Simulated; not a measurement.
# NBrH4, a composed functional: a self-consistent calculation at fixed positions

Program: an electronic-structure code (development build), plane waves with its own PAW datasets. The cell matches entry 1008127 of the Crystallography Open Database, at 1.009 times its volume per atom.

## Input

Lengths are in Å, energies in eV and positions fractional. Keys for the starting density, mixing and convergence are left out.

```yaml
crystal:
  lattice:
    - [4.012149, 0.0, 0.0]
    - [0.0, 4.012149, 0.0]
    - [0.0, 0.0, 4.012149]
  atoms:
    - { symbol: "N", position: [0.0, 0.0, 0.0] }
    - { symbol: Br, position: [0.5, 0.5, 0.5] }
    - { symbol: H, position: [0.148, 0.148, 0.148] }
    - { symbol: H, position: [0.148, 0.852, 0.852] }
    - { symbol: H, position: [0.852, 0.852, 0.148] }
    - { symbol: H, position: [0.852, 0.148, 0.852] }
kpoints:
  mp_grid: { grid: [3, 3, 3], shift: [0, 0, 0] }
magnetization:
  spin_polarized: false
scf:
  occupations: { method: cold, width: 0.0247 }
hamiltonian:
  pseudopotentials: { kind: paw }
  xc: { exchange: pbe, correlation: pbe, exx: { coeff: 0.243 } }
basis:
  ecutwfc: 420
```

## Result

The hybrid ran on the mesh above. Its free energy and density were then corrected to a 5×5×5 mesh, by adding the change that a PBE run showed between the two meshes.

- Free energy: -3235.8077 eV per cell, -539.3013 eV per atom (its zero depends on the PAW datasets)
- Valence electrons: 16
- k-points at the start of the run: 4
- Spin: not polarised

Electrons near each atom are the smooth valence density's integral over a sphere (radii in Å: N 1.02, Br 1.40, H 0.66). The spheres may overlap, only waves up to 11 Å⁻¹ are summed, and the values aren't ionic charges.

| Atom | Electrons |
|---|---|
| N 1 | 5.67 |
| Br 2 | 6.13 |
| H 3 | 0.92 |
| H 4 | 0.92 |
| H 5 | 0.92 |
| H 6 | 0.92 |

Long-wave Fourier components of the smooth valence density, as its integral over the cell times exp(-iG·r), in electrons:

| h k l | d, Å | Re | Im |
|---|---|---|---|
| 0 0 1 | 4.012 | 1.23 | 0.00 |
| 0 1 0 | 4.012 | 1.23 | 0.00 |
| 1 0 0 | 4.012 | 1.23 | 0.00 |
| 0 1 1 | 2.837 | 6.64 | 0.00 |
| 0 1 -1 | 2.837 | 6.64 | 0.00 |
| 1 0 1 | 2.837 | 6.64 | 0.00 |
| 1 0 -1 | 2.837 | 6.64 | 0.00 |
| 1 1 0 | 2.837 | 6.64 | 0.00 |
| 1 -1 0 | 2.837 | 6.64 | 0.00 |
| 1 1 1 | 2.316 | 1.67 | 0.83 |
| 1 1 -1 | 2.316 | 1.67 | -0.83 |
| 1 -1 1 | 2.316 | 1.67 | -0.83 |
| 1 -1 -1 | 2.316 | 1.67 | 0.83 |
| 0 0 2 | 2.006 | 2.61 | 0.00 |

This state isn't known to be the ground state.
